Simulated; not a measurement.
# C4Cl4O8Pb4, a composed functional: a self-consistent calculation at fixed positions

Program: an electronic-structure code (development build), plane waves with its own PAW datasets. The cell is disordered. It was generated, and needn't be a real material.

## Input

Lengths are in Å, energies in eV and positions fractional. Keys for the starting density, mixing and convergence are left out.

```yaml
crystal:
  lattice:
    - [7.112692, -0.516464, 0.634131]
    - [0.5615, 6.744148, -0.67934]
    - [-0.264452, 0.684243, 7.524038]
  atoms:
    - { symbol: C, position: [0.274137, 0.305947, 0.2568] }
    - { symbol: C, position: [0.146274, 0.731299, 0.276067] }
    - { symbol: C, position: [0.666712, 0.391737, 0.645663] }
    - { symbol: C, position: [0.20019, 0.351386, 0.965015] }
    - { symbol: Cl, position: [0.531101, 0.594569, 0.935384] }
    - { symbol: Cl, position: [0.316694, 0.468126, 0.664092] }
    - { symbol: Cl, position: [0.929493, 0.164326, 0.11784] }
    - { symbol: Cl, position: [0.739194, 0.019096, 0.411051] }
    - { symbol: O, position: [0.507323, 0.245635, 0.885451] }
    - { symbol: O, position: [0.051533, 0.239106, 0.712917] }
    - { symbol: O, position: [0.609968, 0.038623, 0.100707] }
    - { symbol: O, position: [0.920424, 0.490683, 0.258105] }
    - { symbol: O, position: [0.823223, 0.812835, 0.145396] }
    - { symbol: O, position: [0.899636, 0.708471, 0.472175] }
    - { symbol: O, position: [0.701483, 0.053503, 0.736114] }
    - { symbol: O, position: [0.009033, 0.246835, 0.426344] }
    - { symbol: Pb, position: [0.547989, 0.602062, 0.33931] }
    - { symbol: Pb, position: [0.316327, 0.006164, 0.515825] }
    - { symbol: Pb, position: [0.940549, 0.620573, 0.826276] }
    - { symbol: Pb, position: [0.266761, 0.937873, 0.96249] }
kpoints:
  mp_grid: { grid: [3, 3, 3], shift: [0.5, 0.0, 0.5] }
magnetization:
  spin_polarized: false
scf:
  occupations: { method: fermi_dirac }
  lower_state_search: "off"
hamiltonian:
  pseudopotentials: { kind: paw }
  xc: { exchange: slater, correlation: lyp }
basis:
  ecutwfc: 420
```

## Result

- Free energy: -55349.5636 eV per cell, -2767.4782 eV per atom (its zero depends on the PAW datasets)
- Energy extrapolated to zero smearing: -55349.2511 eV per cell
- Valence electrons: 148
- k-points at the start of the run: 14
- Spin: not polarised

Electrons near each atom are the smooth valence density's integral over a sphere (radii in Å: C 1.06, Cl 1.28, O 0.95, Pb 1.40). The spheres may overlap, only waves up to 11 Å⁻¹ are summed, and the values aren't ionic charges.

| Atom | Electrons |
|---|---|
| C 1 | 2.90 |
| C 2 | 2.87 |
| C 3 | 2.83 |
| C 4 | 2.93 |
| Cl 5 | 6.04 |
| Cl 6 | 6.02 |
| Cl 7 | 5.89 |
| Cl 8 | 5.86 |
| O 9 | 5.16 |
| O 10 | 5.19 |
| O 11 | 5.15 |
| O 12 | 5.13 |
| O 13 | 5.18 |
| O 14 | 5.19 |
| O 15 | 5.12 |
| O 16 | 5.14 |
| Pb 17 | 11.73 |
| Pb 18 | 11.73 |
| Pb 19 | 11.71 |
| Pb 20 | 11.76 |

Long-wave Fourier components of the smooth valence density, as its integral over the cell times exp(-iG·r), in electrons:

| h k l | d, Å | Re | Im |
|---|---|---|---|
| 0 0 1 | 7.551 | 0.87 | -0.72 |
| 1 0 0 | 7.152 | 2.51 | 1.05 |
| 0 1 0 | 6.801 | 3.04 | 1.02 |
| 1 0 1 | 5.318 | 7.98 | -1.08 |
| 0 1 -1 | 5.085 | -5.94 | 4.08 |
| 1 0 -1 | 5.075 | -10.3 | -0.85 |
| 0 1 1 | 5.022 | 10.9 | 0.46 |
| 1 1 0 | 4.934 | -12.9 | -7.78 |
| 1 -1 0 | 4.923 | 2.30 | -5.60 |
| 1 -1 1 | 4.204 | 5.92 | -12.6 |
| 1 1 1 | 4.175 | -6.50 | 3.96 |
| 1 1 -1 | 4.087 | 7.99 | 9.15 |
| 1 -1 -1 | 4.048 | -15.0 | 2.26 |
| 0 0 2 | 3.775 | 2.20 | 14.8 |

This state isn't known to be the ground state.
